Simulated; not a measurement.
# LiCoC2, PBE: a self-consistent calculation at fixed positions

Program: an electronic-structure code (development build), plane waves with its own PAW datasets. The cell is a known structure type with other elements put in, at an estimated volume. It was generated, and needn't be a real material.

## Input

Lengths are in Å, energies in eV and positions fractional. Keys for the starting density, mixing and convergence are left out.

```yaml
crystal:
  lattice:
    - [1.414284, 2.449608, 0.0]
    - [-1.414284, 2.449608, 0.0]
    - [0.0, -1.633072, 4.705548]
  atoms:
    - { symbol: Li, position: [0.5, 0.5, 0.5] }
    - { symbol: Co, position: [0.0, 0.0, 0.0] }
    - { symbol: C, position: [0.2592, 0.2592, 0.7776] }
    - { symbol: C, position: [0.7408, 0.7408, 0.2224] }
kpoints:
  mp_grid: { grid: [7, 7, 4], shift: [0.0, 0.0, 0.5] }
magnetization:
  spin_polarized: false
scf:
  occupations: { method: fermi_dirac }
  lower_state_search: "off"
hamiltonian:
  pseudopotentials: { kind: paw }
  xc: pbe
basis:
  ecutwfc: 420
```

## Result

- Free energy: -5828.3172 eV per cell, -1457.0793 eV per atom (its zero depends on the PAW datasets)
- Energy extrapolated to zero smearing: -5828.2699 eV per cell
- Valence electrons: 28
- k-points at the start of the run: 56
- Spin: not polarised

Electrons near each atom are the smooth valence density's integral over a sphere (radii in Å: Li 1.40, Co 1.39, C 1.06). The spheres may overlap, only waves up to 11 Å⁻¹ are summed, and the values aren't ionic charges.

| Atom | Electrons |
|---|---|
| Li 1 | 3.75 |
| Co 2 | 18.03 |
| C 3 | 3.71 |
| C 4 | 3.71 |

Long-wave Fourier components of the smooth valence density, as its integral over the cell times exp(-iG·r), in electrons:

| h k l | d, Å | Re | Im |
|---|---|---|---|
| 0 0 1 | 4.705 | 13.5 | 0.00 |
| 0 1 0 | 2.413 | 9.20 | 0.00 |
| 1 0 0 | 2.413 | 9.20 | 0.00 |
| 1 1 -1 | 2.413 | 9.20 | 0.00 |
| 0 0 2 | 2.353 | 9.36 | 0.00 |
| 0 1 -1 | 2.314 | 9.17 | 0.00 |
| 1 0 -1 | 2.314 | 9.17 | 0.00 |
| 1 1 0 | 2.314 | 9.17 | 0.00 |
| 0 1 1 | 2.012 | 13.3 | 0.00 |
| 1 0 1 | 2.012 | 13.3 | 0.00 |
| 1 1 -2 | 2.012 | 13.3 | 0.00 |
| 0 1 -2 | 1.850 | 6.93 | 0.00 |
| 1 0 -2 | 1.850 | 6.93 | 0.00 |
| 1 1 1 | 1.850 | 6.93 | 0.00 |

This state isn't known to be the ground state.
